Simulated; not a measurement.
# N2Li8H2, r2SCAN: a self-consistent calculation at fixed positions

Program: an electronic-structure code (development build), plane waves with its own PAW datasets. The cell matches entry 8100739 of the Crystallography Open Database, at 0.989 times its volume per atom.

## Input

Lengths are in Å, energies in eV and positions fractional. Keys for the starting density, mixing and convergence are left out.

```yaml
crystal:
  lattice:
    - [0.0, 4.857868, 0.0]
    - [4.857868, 0.0, 0.0]
    - [2.428934, 2.428934, -4.919581]
  atoms:
    - { symbol: "N", position: [0.875, 0.625, 0.75] }
    - { symbol: "N", position: [0.125, 0.375, 0.25] }
    - { symbol: Li, position: [0.8263, 0.9759, 0.4362] }
    - { symbol: Li, position: [0.4759, 0.7375, 0.9362] }
    - { symbol: Li, position: [0.2375, 0.5879, 0.4362] }
    - { symbol: Li, position: [0.0879, 0.3263, 0.9362] }
    - { symbol: Li, position: [0.1737, 0.0241, 0.5638] }
    - { symbol: Li, position: [0.5241, 0.2625, 0.0638] }
    - { symbol: Li, position: [0.7625, 0.4121, 0.5638] }
    - { symbol: Li, position: [0.9121, 0.6737, 0.0638] }
    - { symbol: H, position: [0.375, 0.125, 0.75] }
    - { symbol: H, position: [0.625, 0.875, 0.25] }
kpoints:
  mp_grid: { grid: [4, 4, 4], shift: [0.0, 0.0, 0.5] }
magnetization:
  spin_polarized: false
scf:
  occupations: { method: fermi_dirac }
  lower_state_search: "off"
hamiltonian:
  pseudopotentials: { kind: paw }
  xc: r2scan
basis:
  ecutwfc: 500
```

## Result

- Free energy: -2448.0665 eV per cell, -204.0055 eV per atom (its zero depends on the PAW datasets)
- Energy extrapolated to zero smearing: -2448.0665 eV per cell
- Valence electrons: 36
- k-points at the start of the run: 12
- Spin: not polarised

Electrons near each atom are the smooth valence density's integral over a sphere (radii in Å: N 1.02, Li 1.40, H 0.66). The spheres may overlap, only waves up to 11 Å⁻¹ are summed, and the values aren't ionic charges.

| Atom | Electrons |
|---|---|
| N 1 | 4.82 |
| N 2 | 4.82 |
| Li 3 | 3.25 |
| Li 4 | 3.25 |
| Li 5 | 3.25 |
| Li 6 | 3.25 |
| Li 7 | 3.25 |
| Li 8 | 3.25 |
| Li 9 | 3.25 |
| Li 10 | 3.25 |
| H 11 | 0.66 |
| H 12 | 0.66 |

Long-wave Fourier components of the smooth valence density, as the integral over the cell of the density times exp(-iG·r), in electrons:

| h k l | d, Å | Re | Im |
|---|---|---|---|
| 0 1 0 | 4.356 | -7.02 | 0.00 |
| 0 1 1 | 4.356 | -7.02 | 0.00 |
| 1 0 0 | 4.356 | 7.02 | 0.00 |
| 1 0 1 | 4.356 | -7.02 | 0.00 |
| 1 1 0 | 2.816 | -7.81 | 0.00 |
| 1 1 2 | 2.816 | 7.81 | 0.00 |
| 1 -1 1 | 2.816 | 7.81 | 0.00 |
| 1 -1 -1 | 2.816 | -7.81 | 0.00 |
| 0 1 2 | 2.718 | 0.53 | 0.00 |
| 0 1 -1 | 2.718 | 0.53 | 0.00 |
| 1 0 2 | 2.718 | -0.53 | 0.00 |
| 1 0 -1 | 2.718 | 0.53 | 0.00 |
| 0 0 2 | 2.460 | 2.36 | 0.00 |
| 0 2 1 | 2.429 | -3.88 | 0.00 |

This state isn't known to be the ground state.
